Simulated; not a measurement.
# Rb2Pd3S4, a composed functional: a self-consistent calculation at fixed positions

Program: an electronic-structure code (development build), plane waves with its own PAW datasets. The cell is a known structure type with other elements put in, at an estimated volume. It was generated, and needn't be a real material.

## Input

Lengths are in Å, energies in eV and positions fractional. Keys for the starting density, mixing and convergence are left out.

```yaml
crystal:
  lattice:
    - [-3.229465, 5.478466, 0.0]
    - [3.229465, 0.0, 6.721734]
    - [3.229465, 5.478466, 0.0]
  atoms:
    - { symbol: Rb, position: [0.343, 0.686, 0.657] }
    - { symbol: Rb, position: [0.657, 0.314, 0.343] }
    - { symbol: Pd, position: [0.0, 0.0, 0.0] }
    - { symbol: S, position: [0.29, 0.24, 0.05] }
    - { symbol: S, position: [0.95, 0.24, 0.71] }
    - { symbol: S, position: [0.71, 0.76, 0.95] }
    - { symbol: S, position: [0.05, 0.76, 0.29] }
    - { symbol: Pd, position: [0.0, 0.0, 0.5] }
    - { symbol: Pd, position: [0.5, 0.0, 0.0] }
kpoints:
  mp_grid: { grid: [2, 2, 2], shift: [0, 0, 0] }
magnetization:
  spin_polarized: false
scf:
  occupations: { method: methfessel_paxton, width: 0.0633 }
hamiltonian:
  pseudopotentials: { kind: paw }
  xc:
    exchange: pbe
    correlation: pbe
    exx: { coeff: 0.303, omega: 0.274 }
basis:
  ecutwfc: 420
```

## Result

The hybrid ran on the mesh above. Its free energy and density were then corrected to a 4×3×4 mesh, by adding the change that a PBE run showed between the two meshes.

- Free energy: -31086.0512 eV per cell, -3454.0057 eV per atom (its zero depends on the PAW datasets)
- Valence electrons: 96
- k-points at the start of the run: 5
- Spin: not polarised

Electrons near each atom are the smooth valence density's integral over a sphere (radii in Å: Rb 1.40, Pd 1.40, S 1.32). The spheres may overlap, only waves up to 11 Å⁻¹ are summed, and the values aren't ionic charges.

| Atom | Electrons |
|---|---|
| Rb 1 | 7.44 |
| Rb 2 | 7.44 |
| Pd 3 | 17.28 |
| S 4 | 5.29 |
| S 5 | 5.29 |
| S 6 | 5.29 |
| S 7 | 5.29 |
| Pd 8 | 17.31 |
| Pd 9 | 17.31 |

Long-wave Fourier components of the smooth valence density, as the integral over the cell of the density times exp(-iG·r), in electrons:

| h k l | d, Å | Re | Im |
|---|---|---|---|
| 0 1 0 | 6.722 | 44.6 | 0.00 |
| 1 0 1 | 5.479 | -12.3 | 0.00 |
| 1 0 0 | 5.141 | 14.6 | 0.00 |
| 1 -1 0 | 5.141 | 14.6 | 0.00 |
| 0 0 1 | 5.141 | 14.6 | 0.00 |
| 0 1 1 | 5.141 | 14.6 | 0.00 |
| 1 1 1 | 4.247 | -19.2 | 0.00 |
| 1 -1 1 | 4.247 | -19.2 | 0.00 |
| 0 1 -1 | 3.490 | 18.5 | 0.00 |
| 0 2 1 | 3.490 | 18.5 | 0.00 |
| 1 1 0 | 3.490 | 18.5 | 0.00 |
| 1 -2 0 | 3.490 | 18.5 | 0.00 |
| 0 2 0 | 3.361 | 18.9 | 0.00 |
| 1 -1 -1 | 3.229 | 8.42 | 0.00 |

This state isn't known to be the ground state.
